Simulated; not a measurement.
# PbS, r2SCAN: a self-consistent calculation at fixed positions

Program: an electronic-structure code (development build), plane waves with its own PAW datasets. The cell matches entry 9013401 of the Crystallography Open Database, at 1.020 times its volume per atom.

## Input

Lengths are in Å, energies in eV and positions fractional. Keys for the starting density, mixing and convergence are left out.

```yaml
crystal:
  lattice:
    - [0.0, 2.97901518, 2.97901518]
    - [2.97901518, 0.0, 2.97901518]
    - [2.97901518, 2.97901518, 0.0]
  atoms:
    - { symbol: Pb, position: [0.0, 0.0, 0.0] }
    - { symbol: S, position: [0.5, 0.5, 0.5] }
kpoints:
  mp_grid: { grid: [5, 5, 5], shift: [0.0, 0.0, 0.0] }
magnetization:
  spin_polarized: false
scf:
  occupations: { method: fermi_dirac }
  lower_state_search: "off"
hamiltonian:
  pseudopotentials: { kind: paw }
  xc: r2scan
basis:
  ecutwfc: 500
```

## Result

- Free energy: -12828.0105 eV per cell, -6414.0052 eV per atom (its zero depends on the PAW datasets)
- Energy extrapolated to zero smearing: -12828.0104 eV per cell
- Valence electrons: 20
- k-points at the start of the run: 10
- Spin: not polarised

Electrons near each atom are the smooth valence density's integral over a sphere (radii in Å: Pb 1.40, S 1.32). The spheres may overlap, only waves up to 11 Å⁻¹ are summed, and the values aren't ionic charges.

| Atom | Electrons |
|---|---|
| Pb 1 | 11.83 |
| S 2 | 5.26 |

Long-wave Fourier components of the smooth valence density, as its integral over the cell times exp(-iG·r), in electrons:

| h k l | d, Å | Re | Im |
|---|---|---|---|
| 0 0 1 | 3.440 | 5.17 | 0.00 |
| 0 1 0 | 3.440 | 5.17 | 0.00 |
| 1 0 0 | 3.440 | 5.17 | 0.00 |
| 1 1 1 | 3.440 | 5.17 | 0.00 |
| 0 1 1 | 2.979 | 10.0 | 0.00 |
| 1 0 1 | 2.979 | 10.0 | 0.00 |
| 1 1 0 | 2.979 | 10.0 | 0.00 |
| 0 1 -1 | 2.107 | 5.67 | 0.00 |
| 1 0 -1 | 2.107 | 5.67 | 0.00 |
| 1 1 2 | 2.107 | 5.67 | 0.00 |
| 1 -1 0 | 2.107 | 5.67 | 0.00 |
| 1 2 1 | 2.107 | 5.67 | 0.00 |
| 2 1 1 | 2.107 | 5.67 | 0.00 |
| 0 1 2 | 1.796 | 3.15 | 0.00 |

This state isn't known to be the ground state.
